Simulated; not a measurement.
# PbCl2, r2SCAN: a self-consistent calculation at fixed positions

Program: an electronic-structure code (development build), plane waves with its own PAW datasets. The cell is a known structure type with other elements put in, at an estimated volume. It was generated, and needn't be a real material.

## Input

Lengths are in Å, energies in eV and positions fractional. Keys for the starting density, mixing and convergence are left out.

```yaml
crystal:
  lattice:
    - [0.0, 3.704678, 3.704678]
    - [3.704678, 0.0, 3.704678]
    - [3.704678, 3.704678, 0.0]
  atoms:
    - { symbol: Pb, position: [0.0, 0.0, 0.0] }
    - { symbol: Cl, position: [0.25, 0.25, 0.25] }
    - { symbol: Cl, position: [0.75, 0.75, 0.75] }
kpoints:
  mp_grid: { grid: [4, 4, 4], shift: [0.0, 0.0, 0.0] }
magnetization:
  spin_polarized: false
scf:
  occupations: { method: fermi_dirac }
  lower_state_search: "off"
hamiltonian:
  pseudopotentials: { kind: paw }
  xc: r2scan
basis:
  ecutwfc: 500
```

## Result

- Free energy: -14091.7542 eV per cell, -4697.2514 eV per atom (its zero depends on the PAW datasets)
- Energy extrapolated to zero smearing: -14091.7542 eV per cell
- Valence electrons: 28
- k-points at the start of the run: 8
- Spin: not polarised

Electrons near each atom are the smooth valence density's integral over a sphere (radii in Å: Pb 1.40, Cl 1.28). The spheres may overlap, only waves up to 11 Å⁻¹ are summed, and the values aren't ionic charges.

| Atom | Electrons |
|---|---|
| Pb 1 | 11.61 |
| Cl 2 | 6.16 |
| Cl 3 | 6.16 |

Long-wave Fourier components of the smooth valence density, as the integral over the cell of the density times exp(-iG·r), in electrons:

| h k l | d, Å | Re | Im |
|---|---|---|---|
| 0 0 1 | 4.278 | 9.68 | 0.00 |
| 0 1 0 | 4.278 | 9.68 | 0.00 |
| 1 0 0 | 4.278 | 9.68 | 0.00 |
| 1 1 1 | 4.278 | 9.68 | 0.00 |
| 0 1 1 | 3.705 | -0.22 | 0.00 |
| 1 0 1 | 3.705 | -0.22 | 0.00 |
| 1 1 0 | 3.705 | -0.22 | 0.00 |
| 0 1 -1 | 2.620 | 12.0 | 0.00 |
| 1 0 -1 | 2.620 | 12.0 | 0.00 |
| 1 1 2 | 2.620 | 12.0 | 0.00 |
| 1 2 1 | 2.620 | 12.0 | 0.00 |
| 1 -1 0 | 2.620 | 12.0 | 0.00 |
| 2 1 1 | 2.620 | 12.0 | 0.00 |
| 0 1 2 | 2.234 | 5.21 | 0.00 |

This state isn't known to be the ground state.
